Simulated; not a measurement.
# Ni4Nb4P8, r2SCAN: a self-consistent calculation at fixed positions

Program: an electronic-structure code (development build), plane waves with its own PAW datasets. The cell is strained, with displaced atoms. It was generated, and needn't be a real material.

## Input

Lengths are in Å, energies in eV and positions fractional. Keys for the starting density, mixing and convergence are left out.

```yaml
crystal:
  lattice:
    - [5.291151, 0.037349, -0.045621]
    - [0.023092, 3.369527, -0.076136]
    - [-0.102465, -0.276574, 12.450372]
  atoms:
    - { symbol: Ni, position: [0.018941, 0.24374, 0.417988] }
    - { symbol: Ni, position: [0.49017, 0.756708, 0.908962] }
    - { symbol: Ni, position: [0.525307, 0.251285, 0.088074] }
    - { symbol: Ni, position: [0.965853, 0.73643, 0.588396] }
    - { symbol: Nb, position: [0.012403, 0.234908, 0.169679] }
    - { symbol: Nb, position: [0.490662, 0.77871, 0.66742] }
    - { symbol: Nb, position: [0.516549, 0.254295, 0.332072] }
    - { symbol: Nb, position: [0.973022, 0.756016, 0.831918] }
    - { symbol: P, position: [0.203341, 0.225977, 0.969888] }
    - { symbol: P, position: [0.319984, 0.721796, 0.463296] }
    - { symbol: P, position: [0.69615, 0.27662, 0.537602] }
    - { symbol: P, position: [0.806221, 0.762368, 0.046257] }
    - { symbol: P, position: [0.12074, 0.207732, 0.685406] }
    - { symbol: P, position: [0.353459, 0.736144, 0.185017] }
    - { symbol: P, position: [0.641245, 0.260525, 0.80603] }
    - { symbol: P, position: [0.860429, 0.766622, 0.316907] }
kpoints:
  mp_grid: { grid: [4, 5, 2], shift: [0.0, 0.0, 0.5] }
magnetization:
  spin_polarized: false
scf:
  occupations: { method: methfessel_paxton, width: 0.0292 }
  lower_state_search: "off"
hamiltonian:
  pseudopotentials: { kind: paw }
  xc: r2scan
basis:
  ecutwfc: 500
```

## Result

- Free energy: -47720.5750 eV per cell, -2982.5359 eV per atom (its zero depends on the PAW datasets)
- Energy extrapolated to zero smearing: -47720.5749 eV per cell
- Valence electrons: 164
- k-points at the start of the run: 20
- Spin: not polarised

Electrons near each atom are the smooth valence density's integral over a sphere (radii in Å: Ni 1.38, Nb 1.40, P 1.39). The spheres may overlap, only waves up to 11 Å⁻¹ are summed, and the values aren't ionic charges.

| Atom | Electrons |
|---|---|
| Ni 1 | 18.22 |
| Ni 2 | 18.13 |
| Ni 3 | 18.32 |
| Ni 4 | 18.35 |
| Nb 5 | 11.60 |
| Nb 6 | 11.57 |
| Nb 7 | 11.54 |
| Nb 8 | 11.49 |
| P 9 | 4.79 |
| P 10 | 4.83 |
| P 11 | 4.97 |
| P 12 | 4.88 |
| P 13 | 5.09 |
| P 14 | 5.07 |
| P 15 | 5.18 |
| P 16 | 5.08 |

Long-wave Fourier components of the smooth valence density, as its integral over the cell times exp(-iG·r), in electrons:

| h k l | d, Å | Re | Im |
|---|---|---|---|
| 0 0 1 | 12.440 | -0.98 | 0.49 |
| 0 0 2 | 6.220 | 10.6 | -1.29 |
| 1 0 0 | 5.290 | -0.34 | 4.83 |
| 1 0 -1 | 4.897 | -31.6 | -0.22 |
| 1 0 1 | 4.840 | -35.5 | -0.27 |
| 0 0 3 | 4.147 | -2.39 | -1.01 |
| 1 0 -2 | 4.063 | -2.36 | 1.25 |
| 1 0 2 | 3.998 | 3.91 | -0.97 |
| 0 1 0 | 3.367 | 2.32 | -0.10 |
| 1 0 -3 | 3.290 | -16.9 | 0.01 |
| 0 1 -1 | 3.287 | 47.3 | -0.56 |
| 1 0 3 | 3.238 | -18.9 | -0.41 |
| 0 1 1 | 3.214 | -43.7 | 1.10 |
| 0 0 4 | 3.110 | -41.2 | 0.19 |

This state isn't known to be the ground state.
